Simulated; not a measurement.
# Rh4O8Mg2, r2SCAN: a self-consistent calculation at fixed positions

Program: an electronic-structure code (development build), plane waves with its own PAW datasets. The cell matches entry 1539065 of the Crystallography Open Database, at 1.022 times its volume per atom.

## Input

Lengths are in Å, energies in eV and positions fractional. Keys for the starting density, mixing and convergence are left out.

```yaml
crystal:
  lattice:
    - [0.0, 4.29613653, 4.29613653]
    - [4.29613653, 0.0, 4.29613653]
    - [4.29613653, 4.29613653, 0.0]
  atoms:
    - { symbol: Rh, position: [0.625, 0.625, 0.625] }
    - { symbol: Rh, position: [0.125, 0.625, 0.625] }
    - { symbol: Rh, position: [0.625, 0.625, 0.125] }
    - { symbol: Rh, position: [0.625, 0.125, 0.625] }
    - { symbol: O, position: [0.38, 0.38, 0.38] }
    - { symbol: O, position: [0.39, 0.87, 0.87] }
    - { symbol: O, position: [0.38, 0.38, 0.86] }
    - { symbol: O, position: [0.87, 0.39, 0.87] }
    - { symbol: O, position: [0.86, 0.38, 0.38] }
    - { symbol: O, position: [0.87, 0.87, 0.87] }
    - { symbol: O, position: [0.38, 0.86, 0.38] }
    - { symbol: O, position: [0.87, 0.87, 0.39] }
    - { symbol: Mg, position: [0.0, 0.0, 0.0] }
    - { symbol: Mg, position: [0.25, 0.25, 0.25] }
kpoints:
  mp_grid: { grid: [4, 4, 4], shift: [0.0, 0.0, 0.0] }
magnetization:
  spin_polarized: false
scf:
  occupations: { method: tetrahedron }
  lower_state_search: "off"
hamiltonian:
  pseudopotentials: { kind: paw }
  xc: r2scan
basis:
  ecutwfc: 500
```

## Result

- Free energy: -34062.1142 eV per cell, -2433.0082 eV per atom (its zero depends on the PAW datasets)
- Valence electrons: 136
- k-points at the start of the run: 8
- Spin: not polarised

Electrons near each atom are the smooth valence density's integral over a sphere (radii in Å: Rh 1.40, O 0.95, Mg 1.40). The spheres may overlap, only waves up to 11 Å⁻¹ are summed, and the values aren't ionic charges.

| Atom | Electrons |
|---|---|
| Rh 1 | 16.38 |
| Rh 2 | 16.38 |
| Rh 3 | 16.38 |
| Rh 4 | 16.38 |
| O 5 | 5.70 |
| O 6 | 5.70 |
| O 7 | 5.70 |
| O 8 | 5.70 |
| O 9 | 5.70 |
| O 10 | 5.70 |
| O 11 | 5.70 |
| O 12 | 5.70 |
| Mg 13 | 9.97 |
| Mg 14 | 9.97 |

Long-wave Fourier components of the smooth valence density, as its integral over the cell times exp(-iG·r), in electrons:

| h k l | d, Å | Re | Im |
|---|---|---|---|
| 0 0 1 | 4.961 | -12.8 | 12.8 |
| 0 1 0 | 4.961 | -12.8 | 12.8 |
| 1 0 0 | 4.961 | -12.8 | 12.8 |
| 1 1 1 | 4.961 | -12.8 | -12.8 |
| 0 1 -1 | 3.038 | 14.4 | 0.00 |
| 1 0 -1 | 3.038 | 14.4 | 0.00 |
| 1 1 2 | 3.038 | 14.4 | 0.00 |
| 1 2 1 | 3.038 | 14.4 | 0.00 |
| 1 -1 0 | 3.038 | 14.4 | 0.00 |
| 2 1 1 | 3.038 | 14.4 | 0.00 |
| 0 1 2 | 2.591 | 19.5 | 19.5 |
| 0 2 1 | 2.591 | 19.5 | 19.5 |
| 1 0 2 | 2.591 | 19.5 | 19.5 |
| 1 1 -1 | 2.591 | 19.5 | -19.5 |

This state isn't known to be the ground state.
